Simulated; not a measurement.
# Zr2I6, r2SCANh: a self-consistent calculation at fixed positions

Program: an electronic-structure code (development build), plane waves with its own PAW datasets. The cell matches entry 5910008 of the Crystallography Open Database, at 1.003 times its volume per atom.

## Input

Lengths are in Å, energies in eV and positions fractional. Keys for the starting density, mixing and convergence are left out.

```yaml
crystal:
  lattice:
    - [3.628988, 6.285587, 0.0]
    - [-3.628988, 6.285587, 0.0]
    - [0.0, 0.0, 6.647305]
  atoms:
    - { symbol: Zr, position: [0.0, 0.0, 0.0] }
    - { symbol: Zr, position: [0.0, 0.0, 0.5] }
    - { symbol: I, position: [0.325, 0.675, 0.25] }
    - { symbol: I, position: [0.325, 0.0, 0.75] }
    - { symbol: I, position: [0.0, 0.325, 0.25] }
    - { symbol: I, position: [0.675, 0.325, 0.75] }
    - { symbol: I, position: [0.675, 0.0, 0.25] }
    - { symbol: I, position: [0.0, 0.675, 0.75] }
kpoints:
  mp_grid: { grid: [2, 2, 2], shift: [0, 0, 0] }
magnetization:
  spin_polarized: false
scf:
  occupations: { method: fermi_dirac }
hamiltonian:
  pseudopotentials: { kind: paw }
  xc: r2scanh
basis:
  ecutwfc: 500
```

## Result

The hybrid ran on the mesh above. Its free energy and density were then corrected to a 3×3×3 mesh, by adding the change that an r2SCAN run showed between the two meshes.

- Free energy: -53566.7909 eV per cell, -6695.8489 eV per atom (its zero depends on the PAW datasets)
- Valence electrons: 126
- k-points at the start of the run: 4
- Spin: not polarised

Electrons near each atom are the smooth valence density's integral over a sphere (radii in Å: Zr 1.40, I 1.40). The spheres may overlap, only waves up to 11 Å⁻¹ are summed, and the values aren't ionic charges.

| Atom | Electrons |
|---|---|
| Zr 1 | 9.92 |
| Zr 2 | 9.92 |
| I 3 | 15.15 |
| I 4 | 15.15 |
| I 5 | 15.15 |
| I 6 | 15.15 |
| I 7 | 15.15 |
| I 8 | 15.15 |

Long-wave Fourier components of the smooth valence density, as its integral over the cell times exp(-iG·r), in electrons:

| h k l | d, Å | Re | Im |
|---|---|---|---|
| 0 1 0 | 6.286 | 22.3 | 0.00 |
| 1 0 0 | 6.286 | 22.3 | 0.00 |
| 1 1 0 | 6.286 | 22.3 | 0.00 |
| 1 2 0 | 3.629 | -20.7 | 0.00 |
| 1 -1 0 | 3.629 | -20.7 | 0.00 |
| 2 1 0 | 3.629 | -20.7 | 0.00 |
| 0 0 2 | 3.324 | -53.2 | 0.00 |
| 1 2 1 | 3.185 | 55.1 | 0.00 |
| 1 2 -1 | 3.185 | -55.1 | 0.00 |
| 1 -1 1 | 3.185 | 55.1 | 0.00 |
| 1 -1 -1 | 3.185 | -55.1 | 0.00 |
| 2 1 1 | 3.185 | -55.1 | 0.00 |
| 2 1 -1 | 3.185 | 55.1 | 0.00 |
| 0 2 0 | 3.143 | 8.51 | 0.00 |

This state isn't known to be the ground state.
